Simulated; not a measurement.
# AsTm, r2SCAN: a self-consistent calculation at fixed positions

Program: an electronic-structure code (development build), plane waves with its own PAW datasets. The system is an isolated atom, molecule or cluster in a periodic box.

## Input

Lengths are in Å, energies in eV and positions fractional. Keys for the starting density, mixing and convergence are left out.

```yaml
crystal:
  lattice:
    - [9.53489, 0.0, 0.0]
    - [0.0, 12.261415, 0.0]
    - [0.0, 0.0, 13.507101]
  atoms:
    - { symbol: As, position: [0.599187, 0.709479, 0.263093] }
    - { symbol: Tm, position: [0.524809, 0.550541, 0.404943] }
kpoints:
  mp_grid: { grid: [1, 1, 1], shift: [0.0, 0.0, 0.0] }
magnetization:
  spin_polarized: false
scf:
  occupations: { method: cold, width: 0.0382 }
  lower_state_search: standard
hamiltonian:
  pseudopotentials: { kind: paw }
  xc: r2scan
basis:
  ecutwfc: 500
```

## Result

- Free energy: -17782.2604 eV per cell, -8891.1302 eV per atom (its zero depends on the PAW datasets)
- Energy extrapolated to zero smearing: -17782.2518 eV per cell
- Valence electrons: 38
- k-points at the start of the run: 1
- Spin: not polarised

Electrons near each atom are the smooth valence density's integral over a sphere (radii in Å: As 1.40, Tm 1.40). The spheres may overlap, only waves up to 11 Å⁻¹ are summed, and the values aren't ionic charges.

| Atom | Electrons |
|---|---|
| As 1 | 13.69 |
| Tm 2 | 20.81 |

Long-wave Fourier components of the smooth valence density, as its integral over the cell times exp(-iG·r), in electrons:

| h k l | d, Å | Re | Im |
|---|---|---|---|
| 0 0 1 | 13.507 | -19.4 | -27.4 |
| 0 1 0 | 12.261 | -24.5 | 21.4 |
| 1 0 0 | 9.535 | -33.2 | 11.9 |
| 0 1 1 | 9.079 | 34.9 | 8.40 |
| 0 1 -1 | 9.079 | -0.95 | -21.9 |
| 1 0 1 | 7.790 | 28.3 | 19.8 |
| 1 0 -1 | 7.790 | 7.96 | -26.7 |
| 1 1 0 | 7.527 | 13.5 | -22.9 |
| 1 -1 0 | 7.527 | 31.6 | 12.4 |
| 0 0 2 | 6.754 | -6.26 | 21.5 |
| 1 1 1 | 6.575 | -32.9 | 3.49 |
| 1 1 -1 | 6.575 | 3.73 | 14.2 |
| 1 -1 1 | 6.575 | -6.97 | -25.6 |
| 1 -1 -1 | 6.575 | -28.3 | 18.6 |

This state isn't known to be the ground state.
